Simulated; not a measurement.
# F8Na2Au2, r2SCAN: a self-consistent calculation at fixed positions

Program: an electronic-structure code (development build), plane waves with its own PAW datasets. The cell is strained, with displaced atoms. It was generated, and needn't be a real material.

## Input

Lengths are in Å, energies in eV and positions fractional. Keys for the starting density, mixing and convergence are left out.

```yaml
crystal:
  lattice:
    - [0.178373, 5.836343, 0.097614]
    - [5.545942, 0.178373, -0.036375]
    - [2.895985, 2.916581, -5.16101]
  atoms:
    - { symbol: F, position: [0.824916, 0.306676, 0.718381] }
    - { symbol: F, position: [0.305009, 0.452153, 0.733084] }
    - { symbol: F, position: [0.429654, 0.971319, 0.770184] }
    - { symbol: F, position: [0.930661, 0.796076, 0.748511] }
    - { symbol: F, position: [0.671978, 0.550612, 0.262976] }
    - { symbol: F, position: [0.212853, 0.671833, 0.272295] }
    - { symbol: F, position: [0.017209, 0.207024, 0.258711] }
    - { symbol: F, position: [0.533921, 0.03257, 0.283367] }
    - { symbol: Na, position: [0.26511, 0.262111, 0.502745] }
    - { symbol: Na, position: [0.742162, 0.75706, 0.478681] }
    - { symbol: Au, position: [0.530111, 0.012414, 0.990661] }
    - { symbol: Au, position: [0.971013, 0.490645, 0.024249] }
kpoints:
  mp_grid: { grid: [4, 4, 4], shift: [0.0, 0.0, 0.0] }
magnetization:
  spin_polarized: false
scf:
  occupations: { method: fermi_dirac }
  lower_state_search: "off"
hamiltonian:
  pseudopotentials: { kind: paw }
  xc: r2scan
basis:
  ecutwfc: 500
```

## Result

- Free energy: -35780.3255 eV per cell, -2981.6938 eV per atom (its zero depends on the PAW datasets)
- Energy extrapolated to zero smearing: -35780.3254 eV per cell
- Valence electrons: 112
- k-points at the start of the run: 36
- Spin: not polarised

Electrons near each atom are the smooth valence density's integral over a sphere (radii in Å: F 0.96, Na 1.40, Au 1.40). The spheres may overlap, only waves up to 11 Å⁻¹ are summed, and the values aren't ionic charges.

| Atom | Electrons |
|---|---|
| F 1 | 6.70 |
| F 2 | 6.66 |
| F 3 | 6.74 |
| F 4 | 6.73 |
| F 5 | 6.75 |
| F 6 | 6.65 |
| F 7 | 6.87 |
| F 8 | 6.72 |
| Na 9 | 8.38 |
| Na 10 | 8.29 |
| Au 11 | 17.99 |
| Au 12 | 18.53 |

Long-wave Fourier components of the smooth valence density, as the integral over the cell of the density times exp(-iG·r), in electrons:

| h k l | d, Å | Re | Im |
|---|---|---|---|
| 0 0 1 | 5.189 | 11.1 | -2.29 |
| 1 0 0 | 5.157 | -1.80 | 5.40 |
| 1 0 1 | 5.006 | 2.76 | 3.98 |
| 0 1 1 | 4.915 | 3.55 | 3.26 |
| 0 1 0 | 4.856 | -1.66 | -2.46 |
| 1 1 1 | 4.146 | -24.5 | -1.86 |
| 1 -1 0 | 3.893 | -22.4 | 2.85 |
| 1 1 0 | 3.261 | -37.8 | 0.26 |
| 1 1 2 | 3.217 | -37.1 | -0.01 |
| 1 -1 -1 | 3.165 | -38.9 | -3.01 |
| 1 -1 1 | 3.065 | -31.9 | -0.20 |
| 1 0 -1 | 3.021 | -0.87 | 4.31 |
| 0 1 2 | 2.953 | -3.56 | 7.10 |
| 1 0 2 | 2.930 | -1.16 | -4.00 |

This state isn't known to be the ground state.
